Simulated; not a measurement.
# Si2Ir2Tm, PBE: a self-consistent calculation at fixed positions

Program: an electronic-structure code (development build), plane waves with its own PAW datasets. The cell is a known structure type with other elements put in, at an estimated volume. It was generated, and needn't be a real material.

## Input

Lengths are in Å, energies in eV and positions fractional. Keys for the starting density, mixing and convergence are left out.

```yaml
crystal:
  lattice:
    - [0.0, 3.95660051, 0.0]
    - [3.95660051, 0.0, 0.0]
    - [1.97829976, 1.97829976, -4.86740133]
  atoms:
    - { symbol: Si, position: [0.372, 0.372, 0.256] }
    - { symbol: Si, position: [0.628, 0.628, 0.744] }
    - { symbol: Ir, position: [0.75, 0.25, 0.5], spin: 1.0 }
    - { symbol: Ir, position: [0.25, 0.75, 0.5], spin: 1.0 }
    - { symbol: Tm, position: [0.0, 0.0, 0.0], spin: 2.0 }
kpoints:
  mp_grid: { grid: [5, 5, 4], shift: [0.0, 0.0, 0.5] }
magnetization:
  spin_polarized: true
scf:
  occupations: { method: methfessel_paxton, width: 0.1048 }
hamiltonian:
  pseudopotentials: { kind: paw }
  xc: pbe
basis:
  ecutwfc: 420
```

## Result

- Free energy: -38058.2968 eV per cell, -7611.6594 eV per atom (its zero depends on the PAW datasets)
- Energy extrapolated to zero smearing: -38058.2992 eV per cell
- Valence electrons: 65
- k-points at the start of the run: 50 (the crystal's symmetry wasn't imposed)
- Spin: collinear
- Total spin moment of the cell: about 1.4 μB

Electrons near each atom are the smooth valence density's integral over a sphere (radii in Å: Si 1.40, Ir 1.40, Tm 1.40). The spheres may overlap, only waves up to 11 Å⁻¹ are summed, and the values aren't ionic charges. The spin moments are the program's own, from other spheres that don't overlap.

| Atom | Electrons | Spin moment, μB |
|---|---|---|
| Si 1 | 4.47 | 0.00 |
| Si 2 | 4.47 | 0.00 |
| Ir 3 | 16.59 | 0.00 |
| Ir 4 | 16.59 | 0.00 |
| Tm 5 | 20.91 | 1.42 |

Long-wave Fourier components of the smooth valence density, as its integral over the cell times exp(-iG·r), in electrons:

| h k l | d, Å | Re | Im |
|---|---|---|---|
| 0 0 1 | 4.867 | -8.22 | 0.00 |
| 0 1 0 | 3.665 | 15.1 | 0.00 |
| 1 0 0 | 3.665 | 15.1 | 0.00 |
| 0 1 1 | 3.665 | 15.1 | 0.00 |
| 1 0 1 | 3.665 | 15.1 | 0.00 |
| 1 -1 0 | 2.798 | -1.74 | 0.00 |
| 1 1 1 | 2.798 | -1.74 | 0.00 |
| 0 1 -1 | 2.509 | 14.9 | 0.00 |
| 1 0 -1 | 2.509 | 14.9 | 0.00 |
| 0 1 2 | 2.509 | 14.9 | 0.00 |
| 1 0 2 | 2.509 | 14.9 | 0.00 |
| 0 0 2 | 2.434 | 28.1 | 0.00 |
| 1 1 0 | 2.426 | 29.1 | 0.00 |
| 1 -1 1 | 2.426 | 29.1 | 0.00 |

This state isn't known to be the ground state. An open f shell has many self-consistent states, and a run often ends in a higher one.
